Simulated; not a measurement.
# ZrMgNa2Sb2, r2SCAN: a self-consistent calculation at fixed positions

Program: an electronic-structure code (development build), plane waves with its own PAW datasets. The cell is a crystal's, with a point defect. It was generated, and needn't be a real material.

## Input

Lengths are in Å, energies in eV and positions fractional. Keys for the starting density, mixing and convergence are left out.

```yaml
crystal:
  lattice:
    - [4.651405, 0.006718, -0.006279]
    - [0.006718, 4.670662, 0.002582]
    - [-0.010309, 0.004239, 7.58037]
  atoms:
    - { symbol: Zr, position: [0.024376, 0.039941, 0.98899] }
    - { symbol: Mg, position: [0.516453, 0.466163, 0.017782] }
    - { symbol: Na, position: [0.553154, 0.997228, 0.641186] }
    - { symbol: Na, position: [0.990241, 0.531719, 0.398511] }
    - { symbol: Sb, position: [0.54018, 0.972922, 0.248274] }
    - { symbol: Sb, position: [0.028179, 0.517801, 0.785721] }
kpoints:
  mp_grid: { grid: [4, 4, 3], shift: [0.0, 0.0, 0.5] }
magnetization:
  spin_polarized: false
scf:
  occupations: { method: gaussian, width: 0.0153 }
  lower_state_search: "off"
hamiltonian:
  pseudopotentials: { kind: paw }
  xc: r2scan
basis:
  ecutwfc: 500
```

## Result

- Free energy: -22099.4572 eV per cell, -3683.2429 eV per atom (its zero depends on the PAW datasets)
- Energy extrapolated to zero smearing: -22099.4571 eV per cell
- Valence electrons: 70
- k-points at the start of the run: 26
- Spin: not polarised

Electrons near each atom are the smooth valence density's integral over a sphere (radii in Å: Zr 1.40, Mg 1.40, Na 1.40, Sb 1.40). The spheres may overlap, only waves up to 11 Å⁻¹ are summed, and the values aren't ionic charges.

| Atom | Electrons |
|---|---|
| Zr 1 | 9.97 |
| Mg 2 | 8.94 |
| Na 3 | 8.26 |
| Na 4 | 8.24 |
| Sb 5 | 13.20 |
| Sb 6 | 13.32 |

Long-wave Fourier components of the smooth valence density, as its integral over the cell times exp(-iG·r), in electrons:

| h k l | d, Å | Re | Im |
|---|---|---|---|
| 0 0 1 | 7.580 | 10.9 | 0.84 |
| 0 1 0 | 4.671 | 0.34 | 1.05 |
| 1 0 0 | 4.651 | 0.77 | 3.41 |
| 0 1 1 | 3.978 | -0.02 | -14.6 |
| 0 1 -1 | 3.974 | -2.79 | 5.39 |
| 1 0 -1 | 3.969 | -2.64 | -15.3 |
| 1 0 1 | 3.960 | 3.68 | 10.0 |
| 0 0 2 | 3.790 | -4.66 | 3.60 |
| 1 1 0 | 3.301 | -19.0 | 4.90 |
| 1 -1 0 | 3.291 | -18.1 | 3.52 |
| 1 1 -1 | 3.027 | 22.3 | -2.12 |
| 1 1 1 | 3.025 | 17.2 | -3.90 |
| 1 -1 -1 | 3.022 | 19.6 | 0.46 |
| 1 -1 1 | 3.016 | 19.6 | -3.47 |

This state isn't known to be the ground state.
